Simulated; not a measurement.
# Lu4Pt4Mn4, r2SCAN with spin-orbit coupling: a self-consistent calculation at fixed positions

Program: an electronic-structure code (development build), plane waves with its own PAW datasets. The cell is a known structure type with other elements put in, at an estimated volume. It was generated, and needn't be a real material.

## Input

Lengths are in Å, energies in eV and positions fractional. Keys for the starting density, mixing and convergence are left out.

```yaml
crystal:
  lattice:
    - [6.907664, 0.0, 0.0]
    - [0.0, 4.012927, 0.0]
    - [0.0, 0.0, 7.939762]
  atoms:
    - { symbol: Lu, position: [0.02488, 0.25, 0.67835] }
    - { symbol: Lu, position: [0.47512, 0.75, 0.17835] }
    - { symbol: Lu, position: [0.52488, 0.25, 0.82165] }
    - { symbol: Lu, position: [0.97512, 0.75, 0.32165] }
    - { symbol: Pt, position: [0.2742, 0.25, 0.3765] }
    - { symbol: Pt, position: [0.2258, 0.75, 0.8765] }
    - { symbol: Pt, position: [0.7742, 0.25, 0.1235] }
    - { symbol: Pt, position: [0.7258, 0.75, 0.6235] }
    - { symbol: Mn, position: [0.1378, 0.25, 0.0572] }
    - { symbol: Mn, position: [0.3622, 0.75, 0.5572] }
    - { symbol: Mn, position: [0.6378, 0.25, 0.4428] }
    - { symbol: Mn, position: [0.8622, 0.75, 0.9428] }
kpoints:
  mp_grid: { grid: [3, 5, 3], shift: [0.5, 0.0, 0.5] }
magnetization:
  noncollinear: true
  spin_orbit: true
scf:
  occupations: { method: fermi_dirac }
hamiltonian:
  pseudopotentials: { kind: paw_fr }
  xc: r2scan
basis:
  ecutwfc: 500
```

## Result

- Free energy: -124537.3344 eV per cell, -10378.1112 eV per atom (its zero depends on the PAW datasets)
- Energy extrapolated to zero smearing: -124536.9859 eV per cell
- Valence electrons: 232
- k-points at the start of the run: 12
- Spin: spinor wavefunctions, with every site's spin moment under 0.01 μB

Electrons near each atom are the smooth valence density's integral over a sphere (radii in Å: Lu 1.40, Pt 1.40, Mn 1.40). The spheres may overlap, only waves up to 11 Å⁻¹ are summed, and the values aren't ionic charges.

| Atom | Electrons |
|---|---|
| Lu 1 | 22.90 |
| Lu 2 | 22.90 |
| Lu 3 | 22.90 |
| Lu 4 | 22.90 |
| Pt 5 | 17.18 |
| Pt 6 | 17.18 |
| Pt 7 | 17.18 |
| Pt 8 | 17.18 |
| Mn 9 | 14.54 |
| Mn 10 | 14.54 |
| Mn 11 | 14.54 |
| Mn 12 | 14.54 |

Long-wave Fourier components of the smooth valence density, as its integral over the cell times exp(-iG·r), in electrons:

| h k l | d, Å | Re | Im |
|---|---|---|---|
| 1 0 1 | 5.211 | 1.28 | 0.00 |
| 1 0 -1 | 5.211 | 1.28 | 0.00 |
| 0 0 2 | 3.970 | -11.9 | 0.00 |
| 0 1 1 | 3.582 | 16.5 | 0.00 |
| 0 1 -1 | 3.582 | -16.5 | 0.00 |
| 2 0 0 | 3.454 | 16.5 | 0.00 |
| 1 0 2 | 3.442 | 16.6 | 0.00 |
| 1 0 -2 | 3.442 | -16.6 | 0.00 |
| 1 1 1 | 3.179 | 6.37 | 0.00 |
| 1 1 -1 | 3.179 | 6.37 | 0.00 |
| 1 -1 1 | 3.179 | -6.37 | 0.00 |
| 1 -1 -1 | 3.179 | -6.37 | 0.00 |
| 2 0 1 | 3.167 | 14.2 | 0.00 |
| 2 0 -1 | 3.167 | -14.2 | 0.00 |

A later search on this cell and these settings reached a state 688 meV per atom lower, so the state above isn't the ground state.
